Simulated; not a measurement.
# Zr6Al2Fe, a composed functional: a self-consistent calculation at fixed positions

Program: an electronic-structure code (development build), plane waves with its own PAW datasets. The cell matches entry 8104156 of the Crystallography Open Database, at 0.972 times its volume per atom.

## Input

Lengths are in Å, energies in eV and positions fractional. Keys for the starting density, mixing and convergence are left out.

```yaml
crystal:
  lattice:
    - [7.845485, 0.0, 0.0]
    - [-3.922743, 6.794392, 0.0]
    - [0.0, 0.0, 3.328391]
  atoms:
    - { symbol: Zr, position: [0.2531, 0.0, 0.5] }
    - { symbol: Zr, position: [0.7469, 0.7469, 0.5] }
    - { symbol: Zr, position: [0.0, 0.2531, 0.5] }
    - { symbol: Al, position: [0.3333, 0.6667, 0.5] }
    - { symbol: Al, position: [0.6667, 0.3333, 0.5] }
    - { symbol: Fe, position: [0.0, 0.0, 0.0] }
    - { symbol: Zr, position: [0.6035, 0.0, 0.0] }
    - { symbol: Zr, position: [0.3965, 0.3965, 0.0] }
    - { symbol: Zr, position: [0.0, 0.6035, 0.0] }
kpoints:
  mp_grid: { grid: [3, 3, 5], shift: [0.0, 0.0, 0.0] }
magnetization:
  spin_polarized: false
scf:
  occupations: { method: fermi_dirac, width: 0.0136 }
  lower_state_search: "off"
hamiltonian:
  pseudopotentials: { kind: paw }
  xc: { exchange: pbe, correlation: vwn5 }
basis:
  ecutwfc: 420
```

## Result

- Free energy: -30985.2744 eV per cell, -3442.8083 eV per atom (its zero depends on the PAW datasets)
- Energy extrapolated to zero smearing: -30985.2678 eV per cell
- Valence electrons: 94
- k-points at the start of the run: 12
- Spin: not polarised

Electrons near each atom are the smooth valence density's integral over a sphere (radii in Å: Zr 1.40, Al 1.40, Fe 1.40). The spheres may overlap, only waves up to 11 Å⁻¹ are summed, and the values aren't ionic charges.

| Atom | Electrons |
|---|---|
| Zr 1 | 10.20 |
| Zr 2 | 10.20 |
| Zr 3 | 10.20 |
| Al 4 | 2.31 |
| Al 5 | 2.31 |
| Fe 6 | 16.11 |
| Zr 7 | 10.08 |
| Zr 8 | 10.08 |
| Zr 9 | 10.08 |

Long-wave Fourier components of the smooth valence density, as its integral over the cell times exp(-iG·r), in electrons:

| h k l | d, Å | Re | Im |
|---|---|---|---|
| 0 1 0 | 6.794 | 16.5 | 0.00 |
| 1 0 0 | 6.794 | 16.5 | 0.00 |
| 1 -1 0 | 6.794 | 16.5 | 0.00 |
| 1 1 0 | 3.923 | -2.72 | 1.11 |
| 1 -2 0 | 3.923 | -2.72 | 1.11 |
| 2 -1 0 | 3.923 | -2.72 | -1.11 |
| 0 2 0 | 3.397 | 15.1 | 0.00 |
| 2 0 0 | 3.397 | 15.1 | 0.00 |
| 2 -2 0 | 3.397 | 15.1 | 0.00 |
| 0 0 1 | 3.328 | 10.3 | 0.00 |
| 0 1 1 | 2.989 | 2.99 | 0.00 |
| 0 1 -1 | 2.989 | 2.99 | 0.00 |
| 1 0 1 | 2.989 | 2.99 | 0.00 |
| 1 0 -1 | 2.989 | 2.99 | 0.00 |

This state isn't known to be the ground state.
